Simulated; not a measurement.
# Mn2F6, r2SCAN: a self-consistent calculation at fixed positions

Program: an electronic-structure code (development build), plane waves with its own PAW datasets. The cell is a known structure type with other elements put in, then strained and with its atoms displaced. It was generated, and needn't be a real material.

## Input

Lengths are in Å, energies in eV and positions fractional. Keys for the starting density, mixing and convergence are left out.

```yaml
crystal:
  lattice:
    - [2.409955, -4.173686, -0.001023]
    - [-2.408288, 1.393319, 4.612186]
    - [-2.407068, -4.172019, -0.001759]
  atoms:
    - { symbol: Mn, position: [0.65418, 0.980718, 0.68839] }
    - { symbol: Mn, position: [0.303682, 0.996513, 0.341476] }
    - { symbol: F, position: [0.482778, 0.218392, 0.569435] }
    - { symbol: F, position: [0.767065, 0.220815, 0.925218] }
    - { symbol: F, position: [0.159839, 0.21871, 0.266903] }
    - { symbol: F, position: [0.49299, 0.751888, 0.424353] }
    - { symbol: F, position: [0.187267, 0.758231, 0.103509] }
    - { symbol: F, position: [0.845411, 0.77612, 0.723657] }
kpoints:
  mp_grid: { grid: [5, 4, 5], shift: [0.0, 0.0, 0.0] }
magnetization:
  spin_polarized: false
scf:
  occupations: { method: gaussian, width: 0.0213 }
  lower_state_search: "off"
hamiltonian:
  pseudopotentials: { kind: paw }
  xc: r2scan
basis:
  ecutwfc: 500
```

## Result

- Free energy: -12665.3035 eV per cell, -1583.1629 eV per atom (its zero depends on the PAW datasets)
- Energy extrapolated to zero smearing: -12665.3022 eV per cell
- Valence electrons: 72
- k-points at the start of the run: 51
- Spin: not polarised

Electrons near each atom are the smooth valence density's integral over a sphere (radii in Å: Mn 1.40, F 0.96). The spheres may overlap, only waves up to 11 Å⁻¹ are summed, and the values aren't ionic charges.

| Atom | Electrons |
|---|---|
| Mn 1 | 15.74 |
| Mn 2 | 16.38 |
| F 3 | 6.74 |
| F 4 | 6.78 |
| F 5 | 6.78 |
| F 6 | 6.71 |
| F 7 | 6.77 |
| F 8 | 6.81 |

Long-wave Fourier components of the smooth valence density, as its integral over the cell times exp(-iG·r), in electrons:

| h k l | d, Å | Re | Im |
|---|---|---|---|
| 0 1 0 | 4.612 | 29.6 | 2.02 |
| 1 -1 0 | 3.995 | -10.5 | -1.77 |
| 1 0 1 | 3.994 | -17.1 | 0.21 |
| 0 0 1 | 3.994 | -13.1 | -0.19 |
| 1 -1 1 | 3.574 | -16.4 | 0.56 |
| 1 0 0 | 3.573 | -12.4 | -1.92 |
| 0 1 1 | 3.571 | -11.6 | -0.02 |
| 0 1 -1 | 2.663 | -7.91 | -2.53 |
| 1 -2 0 | 2.663 | -3.89 | -0.96 |
| 1 1 1 | 2.662 | -10.2 | -0.80 |
| 2 -1 1 | 2.410 | 5.94 | 1.42 |
| 1 -1 -1 | 2.409 | 3.46 | 2.21 |
| 1 0 2 | 2.408 | 1.35 | -1.53 |
| 1 -2 1 | 2.307 | -8.87 | 1.61 |

This state isn't known to be the ground state.
